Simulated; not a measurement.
# Cl2HgCs2, LC-ωPBE: a self-consistent calculation at fixed positions

Program: an electronic-structure code (development build), plane waves with its own PAW datasets. The cell is a known structure type with other elements put in, at an estimated volume. It was generated, and needn't be a real material.

## Input

Lengths are in Å, energies in eV and positions fractional. Keys for the starting density, mixing and convergence are left out.

```yaml
crystal:
  lattice:
    - [0.0, 4.780872, 0.0]
    - [4.780872, 0.0, 0.0]
    - [2.390436, 2.390436, -7.973615]
  atoms:
    - { symbol: Cl, position: [0.136, 0.136, 0.728] }
    - { symbol: Cl, position: [0.864, 0.864, 0.272] }
    - { symbol: Hg, position: [0.0, 0.0, 0.0] }
    - { symbol: Cs, position: [0.343, 0.343, 0.314] }
    - { symbol: Cs, position: [0.657, 0.657, 0.686] }
kpoints:
  mp_grid: { grid: [2, 2, 1], shift: [0, 0, 0] }
magnetization:
  spin_polarized: false
scf:
  occupations: { method: fermi_dirac }
hamiltonian:
  pseudopotentials: { kind: paw }
  xc: lc_wpbe
basis:
  ecutwfc: 420
```

## Result

The hybrid ran on the mesh above. Its free energy and density were then corrected to a 4×4×3 mesh, by adding the change that a PBE run showed between the two meshes.

- Free energy: -27304.7728 eV per cell, -5460.9546 eV per atom (its zero depends on the PAW datasets)
- Valence electrons: 52
- k-points at the start of the run: 3
- Spin: not polarised

Electrons near each atom are the smooth valence density's integral over a sphere (radii in Å: Cl 1.28, Hg 1.40, Cs 1.40). The spheres may overlap, only waves up to 11 Å⁻¹ are summed, and the values aren't ionic charges.

| Atom | Electrons |
|---|---|
| Cl 1 | 6.45 |
| Cl 2 | 6.45 |
| Hg 3 | 18.84 |
| Cs 4 | 6.70 |
| Cs 5 | 6.70 |

Long-wave Fourier components of the smooth valence density, as its integral over the cell times exp(-iG·r), in electrons:

| h k l | d, Å | Re | Im |
|---|---|---|---|
| 0 0 1 | 7.974 | 11.2 | 0.00 |
| 0 1 0 | 4.580 | 16.8 | 0.00 |
| 0 1 1 | 4.580 | 16.9 | 0.00 |
| 1 0 0 | 4.580 | 16.8 | 0.00 |
| 1 0 1 | 4.580 | 16.9 | 0.00 |
| 0 0 2 | 3.987 | -0.33 | 0.00 |
| 0 1 2 | 3.555 | 14.5 | 0.00 |
| 0 1 -1 | 3.555 | 14.5 | 0.00 |
| 1 0 2 | 3.555 | 14.5 | 0.00 |
| 1 0 -1 | 3.555 | 14.5 | 0.00 |
| 1 1 1 | 3.381 | 29.2 | 0.00 |
| 1 -1 0 | 3.381 | 29.1 | 0.00 |
| 1 1 0 | 3.112 | 9.09 | 0.00 |
| 1 1 2 | 3.112 | 9.09 | 0.00 |

This state isn't known to be the ground state.
